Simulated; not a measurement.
# LuRu2In2, PBE0: a self-consistent calculation at fixed positions

Program: an electronic-structure code (development build), plane waves with its own PAW datasets. The cell is a known structure type with other elements put in, at an estimated volume. It was generated, and needn't be a real material.

## Input

Lengths are in Å, energies in eV and positions fractional. Keys for the starting density, mixing and convergence are left out.

```yaml
crystal:
  lattice:
    - [0.0, 4.412449, 0.0]
    - [4.412449, 0.0, 0.0]
    - [2.206224, 2.206224, -5.02609]
  atoms:
    - { symbol: Lu, position: [0.0, 0.0, 0.0] }
    - { symbol: Ru, position: [0.75, 0.25, 0.5] }
    - { symbol: Ru, position: [0.25, 0.75, 0.5] }
    - { symbol: In, position: [0.278, 0.278, 0.444] }
    - { symbol: In, position: [0.722, 0.722, 0.556] }
kpoints:
  mp_grid: { grid: [3, 3, 2], shift: [0, 0, 0] }
magnetization:
  spin_polarized: false
scf:
  occupations: { method: fermi_dirac }
hamiltonian:
  pseudopotentials: { kind: paw }
  xc: pbe0
basis:
  ecutwfc: 420
```

## Result

The hybrid ran on the mesh above. Its free energy and density were then corrected to a 5×5×4 mesh, by adding the change that a PBE run showed between the two meshes.

- Free energy: -37681.5788 eV per cell, -7536.3158 eV per atom (its zero depends on the PAW datasets)
- Valence electrons: 83
- k-points at the start of the run: 8
- Spin: not polarised

Electrons near each atom are the smooth valence density's integral over a sphere (radii in Å: Lu 1.40, Ru 1.40, In 1.40). The spheres may overlap, only waves up to 11 Å⁻¹ are summed, and the values aren't ionic charges.

| Atom | Electrons |
|---|---|
| Lu 1 | 22.65 |
| Ru 2 | 16.23 |
| Ru 3 | 16.23 |
| In 4 | 12.95 |
| In 5 | 12.95 |

Long-wave Fourier components of the smooth valence density, as its integral over the cell times exp(-iG·r), in electrons:

| h k l | d, Å | Re | Im |
|---|---|---|---|
| 0 0 1 | 5.026 | -25.1 | 0.00 |
| 0 1 0 | 4.040 | 16.4 | 0.00 |
| 0 1 1 | 4.040 | 16.4 | 0.00 |
| 1 0 0 | 4.040 | 16.4 | 0.00 |
| 1 0 1 | 4.040 | 16.4 | 0.00 |
| 1 1 1 | 3.120 | 12.8 | 0.00 |
| 1 -1 0 | 3.120 | 12.8 | 0.00 |
| 0 1 2 | 2.668 | 22.6 | 0.00 |
| 0 1 -1 | 2.668 | 22.6 | 0.00 |
| 1 0 2 | 2.668 | 22.6 | 0.00 |
| 1 0 -1 | 2.668 | 22.6 | 0.00 |
| 1 1 0 | 2.651 | 20.4 | 0.00 |
| 1 1 2 | 2.651 | 20.4 | 0.00 |
| 1 -1 1 | 2.651 | 20.4 | 0.00 |

This state isn't known to be the ground state.
